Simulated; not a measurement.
# RuCaO2, a composed functional: a self-consistent calculation at fixed positions

Program: an electronic-structure code (development build), plane waves with its own PAW datasets. The cell is a known structure type with other elements put in, then strained and with its atoms displaced. It was generated, and needn't be a real material.

## Input

Lengths are in Å, energies in eV and positions fractional. Keys for the starting density, mixing and convergence are left out.

```yaml
crystal:
  lattice:
    - [1.588856, 2.744022, 0.005762]
    - [-1.626018, 2.765477, -0.015261]
    - [0.050678, -1.846485, 5.848267]
  atoms:
    - { symbol: Ru, position: [0.495036, 0.505368, 0.514563], spin: 2.0 }
    - { symbol: Ca, position: [0.001009, 0.011592, 0.994154], spin: 0.0 }
    - { symbol: O, position: [0.219976, 0.242733, 0.706476], spin: 0.0 }
    - { symbol: O, position: [0.786487, 0.768887, 0.294447], spin: 0.0 }
kpoints:
  mp_grid: { grid: [4, 4, 2], shift: [0, 0, 0] }
magnetization:
  spin_polarized: true
scf:
  occupations: { method: fermi_dirac, width: 0.1121 }
hamiltonian:
  pseudopotentials: { kind: paw }
  xc:
    exchange: pbe
    correlation: pbe
    exx: { coeff: 0.431, omega: 0.117 }
basis:
  ecutwfc: 420
```

## Result

The hybrid ran on the mesh above. Its free energy and density were then corrected to a 7×6×3 mesh, by adding the change that a PBE run showed between the two meshes.

- Free energy: -8835.1781 eV per cell, -2208.7945 eV per atom (its zero depends on the PAW datasets)
- Valence electrons: 38
- k-points at the start of the run: 20
- Spin: collinear, with every site's spin moment under 0.01 μB

Electrons near each atom are the smooth valence density's integral over a sphere (radii in Å: Ru 1.40, Ca 1.40, O 0.95). The spheres may overlap, only waves up to 11 Å⁻¹ are summed, and the values aren't ionic charges.

| Atom | Electrons |
|---|---|
| Ru 1 | 15.01 |
| Ca 2 | 8.46 |
| O 3 | 5.73 |
| O 4 | 5.68 |

Long-wave Fourier components of the smooth valence density, as its integral over the cell times exp(-iG·r), in electrons:

| h k l | d, Å | Re | Im |
|---|---|---|---|
| 0 0 1 | 5.845 | -8.72 | 1.55 |
| 0 0 2 | 2.922 | 6.94 | -1.28 |
| 0 1 0 | 2.752 | -3.01 | -0.09 |
| 1 0 0 | 2.731 | -1.88 | -0.33 |
| 1 1 -1 | 2.723 | -3.77 | -1.38 |
| 0 1 -1 | 2.671 | 5.50 | 0.24 |
| 1 0 -1 | 2.626 | 5.23 | 0.99 |
| 1 1 0 | 2.625 | 5.59 | 0.02 |
| 1 0 1 | 2.346 | 18.3 | -0.48 |
| 0 1 1 | 2.342 | 18.6 | -1.36 |
| 1 1 -2 | 2.336 | 18.6 | 0.30 |
| 0 1 -2 | 2.199 | 0.29 | -1.72 |
| 1 1 1 | 2.163 | 0.88 | 0.25 |
| 1 0 -2 | 2.159 | -0.36 | -1.78 |

This state isn't known to be the ground state.
